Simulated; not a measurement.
# Na4Cu2As2, PBE: a self-consistent calculation at fixed positions

Program: an electronic-structure code (development build), plane waves with its own PAW datasets. The cell is a known structure type with other elements put in, at an estimated volume. It was generated, and needn't be a real material.

## Input

Lengths are in Å, energies in eV and positions fractional. Keys for the starting density, mixing and convergence are left out.

```yaml
crystal:
  lattice:
    - [4.285106, 3.587984, 0.0]
    - [4.285106, -3.587984, 0.0]
    - [0.0, 0.0, -5.450225]
  atoms:
    - { symbol: Na, position: [0.683, 0.963, 0.722] }
    - { symbol: Na, position: [0.317, 0.037, 0.222] }
    - { symbol: Na, position: [0.963, 0.683, 0.278] }
    - { symbol: Na, position: [0.037, 0.317, 0.778] }
    - { symbol: Cu, position: [0.5052, 0.5052, 0.0] }
    - { symbol: Cu, position: [0.4948, 0.4948, 0.5] }
    - { symbol: As, position: [0.2158, 0.7842, 0.75] }
    - { symbol: As, position: [0.7842, 0.2158, 0.25] }
kpoints:
  mp_grid: { grid: [3, 3, 4], shift: [0.5, 0.5, 0.5] }
magnetization:
  spin_polarized: false
scf:
  occupations: { method: methfessel_paxton, width: 0.0857 }
  lower_state_search: "off"
hamiltonian:
  pseudopotentials: { kind: paw }
  xc: pbe
basis:
  ecutwfc: 420
```

## Result

- Free energy: -28911.0332 eV per cell, -3613.8791 eV per atom (its zero depends on the PAW datasets)
- Energy extrapolated to zero smearing: -28911.0332 eV per cell
- Valence electrons: 104
- k-points at the start of the run: 8
- Spin: not polarised

Electrons near each atom are the smooth valence density's integral over a sphere (radii in Å: Na 1.40, Cu 1.40, As 1.40). The spheres may overlap, only waves up to 11 Å⁻¹ are summed, and the values aren't ionic charges.

| Atom | Electrons |
|---|---|
| Na 1 | 8.31 |
| Na 2 | 8.31 |
| Na 3 | 8.31 |
| Na 4 | 8.31 |
| Cu 5 | 18.43 |
| Cu 6 | 18.43 |
| As 7 | 14.10 |
| As 8 | 14.10 |

Long-wave Fourier components of the smooth valence density, as the integral over the cell of the density times exp(-iG·r), in electrons:

| h k l | d, Å | Re | Im |
|---|---|---|---|
| 0 1 0 | 5.502 | -20.2 | 0.00 |
| 1 0 0 | 5.502 | -20.2 | 0.00 |
| 1 1 0 | 4.285 | 39.1 | 0.00 |
| 0 1 1 | 3.872 | -13.1 | -1.86 |
| 0 1 -1 | 3.872 | 13.1 | -1.86 |
| 1 0 1 | 3.872 | 13.1 | -1.86 |
| 1 0 -1 | 3.872 | -13.1 | -1.86 |
| 1 -1 0 | 3.588 | 5.36 | 0.00 |
| 1 1 1 | 3.369 | 0.00 | -5.85 |
| 1 1 -1 | 3.369 | 0.00 | -5.85 |
| 1 -1 1 | 2.997 | -17.3 | 0.00 |
| 1 -1 -1 | 2.997 | 17.3 | 0.00 |
| 0 2 0 | 2.751 | 13.7 | 0.00 |
| 2 0 0 | 2.751 | 13.7 | 0.00 |

This state isn't known to be the ground state.
